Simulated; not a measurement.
# F8Sc2Li2, PBE: a self-consistent calculation at fixed positions

Program: an electronic-structure code (development build), plane waves with its own PAW datasets. The cell is strained, with displaced atoms. It was generated, and needn't be a real material.

## Input

Lengths are in Å, energies in eV and positions fractional. Keys for the starting density, mixing and convergence are left out.

```yaml
crystal:
  lattice:
    - [-0.069334, 4.990929, -0.055516]
    - [4.83993, -0.069334, 0.044235]
    - [2.340558, 2.516948, -5.01592]
  atoms:
    - { symbol: F, position: [0.115778, 0.34602, 0.886116] }
    - { symbol: F, position: [0.828071, 0.972519, 0.417179] }
    - { symbol: F, position: [0.460872, 0.757932, 0.909314] }
    - { symbol: F, position: [0.225806, 0.626998, 0.42243] }
    - { symbol: F, position: [0.891509, 0.692957, 0.076898] }
    - { symbol: F, position: [0.171965, 0.020652, 0.600148] }
    - { symbol: F, position: [0.540378, 0.208685, 0.071814] }
    - { symbol: F, position: [0.767939, 0.402429, 0.594642] }
    - { symbol: Sc, position: [0.865922, 0.640724, 0.763764] }
    - { symbol: Sc, position: [0.144168, 0.371524, 0.257694] }
    - { symbol: Li, position: [0.377623, 0.101228, 0.768138] }
    - { symbol: Li, position: [0.666139, 0.891865, 0.244989] }
kpoints:
  mp_grid: { grid: [4, 4, 4], shift: [0.0, 0.0, 0.0] }
magnetization:
  spin_polarized: false
scf:
  occupations: { method: fermi_dirac }
  lower_state_search: "off"
hamiltonian:
  pseudopotentials: { kind: paw }
  xc: pbe
basis:
  ecutwfc: 420
```

## Result

- Free energy: -11167.6496 eV per cell, -930.6375 eV per atom (its zero depends on the PAW datasets)
- Energy extrapolated to zero smearing: -11167.6496 eV per cell
- Valence electrons: 84
- k-points at the start of the run: 36
- Spin: not polarised

Electrons near each atom are the smooth valence density's integral over a sphere (radii in Å: F 0.96, Sc 1.40, Li 1.40). The spheres may overlap, only waves up to 11 Å⁻¹ are summed, and the values aren't ionic charges.

| Atom | Electrons |
|---|---|
| F 1 | 6.75 |
| F 2 | 6.78 |
| F 3 | 6.79 |
| F 4 | 6.78 |
| F 5 | 6.77 |
| F 6 | 6.78 |
| F 7 | 6.75 |
| F 8 | 6.79 |
| Sc 9 | 10.24 |
| Sc 10 | 9.77 |
| Li 11 | 4.29 |
| Li 12 | 4.72 |

Long-wave Fourier components of the smooth valence density, as its integral over the cell times exp(-iG·r), in electrons:

| h k l | d, Å | Re | Im |
|---|---|---|---|
| 0 0 1 | 5.009 | 0.64 | 3.13 |
| 1 0 1 | 4.505 | -12.2 | 1.53 |
| 1 0 0 | 4.427 | 12.6 | -0.05 |
| 0 1 0 | 4.387 | -7.97 | 2.57 |
| 0 1 1 | 4.327 | -8.89 | -1.11 |
| 1 -1 0 | 3.522 | -1.64 | -0.37 |
| 1 1 1 | 3.425 | 3.27 | 1.07 |
| 1 -1 1 | 2.920 | 13.1 | -1.20 |
| 1 -1 -1 | 2.844 | -13.3 | -0.59 |
| 1 1 2 | 2.831 | 11.8 | 0.56 |
| 1 1 0 | 2.824 | -14.8 | 2.42 |
| 1 0 2 | 2.804 | 4.28 | 2.18 |
| 0 1 -1 | 2.771 | -2.21 | 1.83 |
| 1 0 -1 | 2.747 | -6.37 | 0.65 |

This state isn't known to be the ground state.
